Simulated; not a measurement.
# Y3EuAs4, a composed functional: a self-consistent calculation at fixed positions

Program: an electronic-structure code (development build), plane waves with its own PAW datasets. The cell is a crystal's, with a point defect. It was generated, and needn't be a real material.

## Input

Lengths are in Å, energies in eV and positions fractional. Keys for the starting density, mixing and convergence are left out.

```yaml
crystal:
  lattice:
    - [-2.937894, 2.869526, 5.922655]
    - [2.851384, -2.983684, 5.936479]
    - [2.923107, 2.955073, -0.050167]
  atoms:
    - { symbol: "Y", position: [0.993415, 0.994368, 0.98337] }
    - { symbol: "Y", position: [0.995362, 0.499039, 0.521411] }
    - { symbol: Eu, position: [0.48438, 0.012324, 0.501211] }
    - { symbol: "Y", position: [0.508339, 0.50456, 0.99641] }
    - { symbol: As, position: [0.246051, 0.249333, 0.977989] }
    - { symbol: As, position: [0.247485, 0.76295, 0.502128] }
    - { symbol: As, position: [0.739758, 0.250565, 0.496199] }
    - { symbol: As, position: [0.747268, 0.753024, 0.004351] }
kpoints:
  mp_grid: { grid: [3, 3, 4], shift: [0.5, 0.0, 0.0] }
magnetization:
  spin_polarized: false
scf:
  occupations: { method: methfessel_paxton, width: 0.0695 }
  lower_state_search: "off"
hamiltonian:
  pseudopotentials: { kind: paw }
  xc: { exchange: { pbe: 0.46, rpbe: 0.54 }, correlation: vwn5 }
basis:
  ecutwfc: 420
```

## Result

- Free energy: -40127.0453 eV per cell, -5015.8807 eV per atom (its zero depends on the PAW datasets)
- Energy extrapolated to zero smearing: -40127.0455 eV per cell
- Valence electrons: 110
- k-points at the start of the run: 19
- Spin: not polarised

Electrons near each atom are the smooth valence density's integral over a sphere (radii in Å: Y 1.40, Eu 1.40, As 1.40). The spheres may overlap, only waves up to 11 Å⁻¹ are summed, and the values aren't ionic charges.

| Atom | Electrons |
|---|---|
| Y 1 | 8.84 |
| Y 2 | 8.83 |
| Eu 3 | 14.80 |
| Y 4 | 8.82 |
| As 5 | 14.32 |
| As 6 | 14.30 |
| As 7 | 14.31 |
| As 8 | 14.31 |

Long-wave Fourier components of the smooth valence density, as its integral over the cell times exp(-iG·r), in electrons:

| h k l | d, Å | Re | Im |
|---|---|---|---|
| 0 1 0 | 6.772 | 6.99 | -0.66 |
| 1 0 0 | 6.752 | -6.13 | -0.35 |
| 1 1 0 | 5.928 | -5.63 | -1.08 |
| 0 0 1 | 4.155 | -5.19 | 3.19 |
| 1 -1 0 | 4.116 | -4.82 | -3.75 |
| 0 1 -1 | 3.578 | -6.93 | 1.68 |
| 1 2 0 | 3.567 | -3.09 | 2.18 |
| 2 1 0 | 3.558 | 2.34 | 2.41 |
| 1 0 -1 | 3.546 | 3.17 | 0.28 |
| 1 0 1 | 3.531 | 7.64 | 2.94 |
| 0 1 1 | 3.506 | -4.01 | 1.19 |
| 1 1 -1 | 3.442 | -15.5 | 1.64 |
| 0 2 0 | 3.386 | -15.4 | 0.70 |
| 2 0 0 | 3.376 | -15.6 | -0.39 |

This state isn't known to be the ground state.
